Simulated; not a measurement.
# Ni2LiSn, a composed functional: a self-consistent calculation at fixed positions

Program: an electronic-structure code (development build), plane waves with its own PAW datasets. The cell matches entry 7222889 of the Crystallography Open Database, at 1.000 times its volume per atom.

## Input

Lengths are in Å, energies in eV and positions fractional. Keys for the starting density, mixing and convergence are left out.

```yaml
crystal:
  lattice:
    - [0.0, 2.981132, 2.981132]
    - [2.981132, 0.0, 2.981132]
    - [2.981132, 2.981132, 0.0]
  atoms:
    - { symbol: Ni, position: [0.25, 0.25, 0.25], spin: 2.0 }
    - { symbol: Ni, position: [0.75, 0.75, 0.75], spin: 2.0 }
    - { symbol: Li, position: [0.5, 0.5, 0.5] }
    - { symbol: Sn, position: [0.0, 0.0, 0.0] }
kpoints:
  mp_grid: { grid: [5, 5, 5], shift: [0, 0, 0] }
magnetization:
  spin_polarized: true
scf:
  occupations: { method: fermi_dirac }
hamiltonian:
  pseudopotentials: { kind: paw }
  xc:
    exchange: pbe
    correlation: pbe
    exx: { coeff: 0.496, omega: 0.229 }
basis:
  ecutwfc: 420
```

## Result

- Free energy: -17911.9949 eV per cell, -4477.9987 eV per atom (its zero depends on the PAW datasets)
- Energy extrapolated to zero smearing: -17911.9882 eV per cell
- Valence electrons: 53
- k-points at the start of the run: 10
- Spin: collinear
- Total spin moment of the cell: about 2.0 μB

Electrons near each atom are the smooth valence density's integral over a sphere (radii in Å: Ni 1.38, Li 1.40, Sn 1.40). The spheres may overlap, only waves up to 11 Å⁻¹ are summed, and the values aren't ionic charges. The spin moments are the program's own, from other spheres that don't overlap.

| Atom | Electrons | Spin moment, μB |
|---|---|---|
| Ni 1 | 17.71 | 1.02 |
| Ni 2 | 17.71 | 1.02 |
| Li 3 | 3.28 | -0.01 |
| Sn 4 | 12.72 | 0.01 |

Long-wave Fourier components of the smooth valence density, as its integral over the cell times exp(-iG·r), in electrons:

| h k l | d, Å | Re | Im |
|---|---|---|---|
| 0 0 1 | 3.442 | 7.06 | 0.00 |
| 0 1 0 | 3.442 | 7.06 | 0.00 |
| 1 0 0 | 3.442 | 7.06 | 0.00 |
| 1 1 1 | 3.442 | 7.06 | 0.00 |
| 0 1 1 | 2.981 | -17.2 | 0.00 |
| 1 0 1 | 2.981 | -17.2 | 0.00 |
| 1 1 0 | 2.981 | -17.2 | 0.00 |
| 0 1 -1 | 2.108 | 29.1 | 0.00 |
| 1 0 -1 | 2.108 | 29.1 | 0.00 |
| 1 1 2 | 2.108 | 29.1 | 0.00 |
| 1 2 1 | 2.108 | 29.1 | 0.00 |
| 1 -1 0 | 2.108 | 29.1 | 0.00 |
| 2 1 1 | 2.108 | 29.1 | 0.00 |
| 0 2 1 | 1.798 | 3.07 | -0.22 |

This state isn't known to be the ground state.
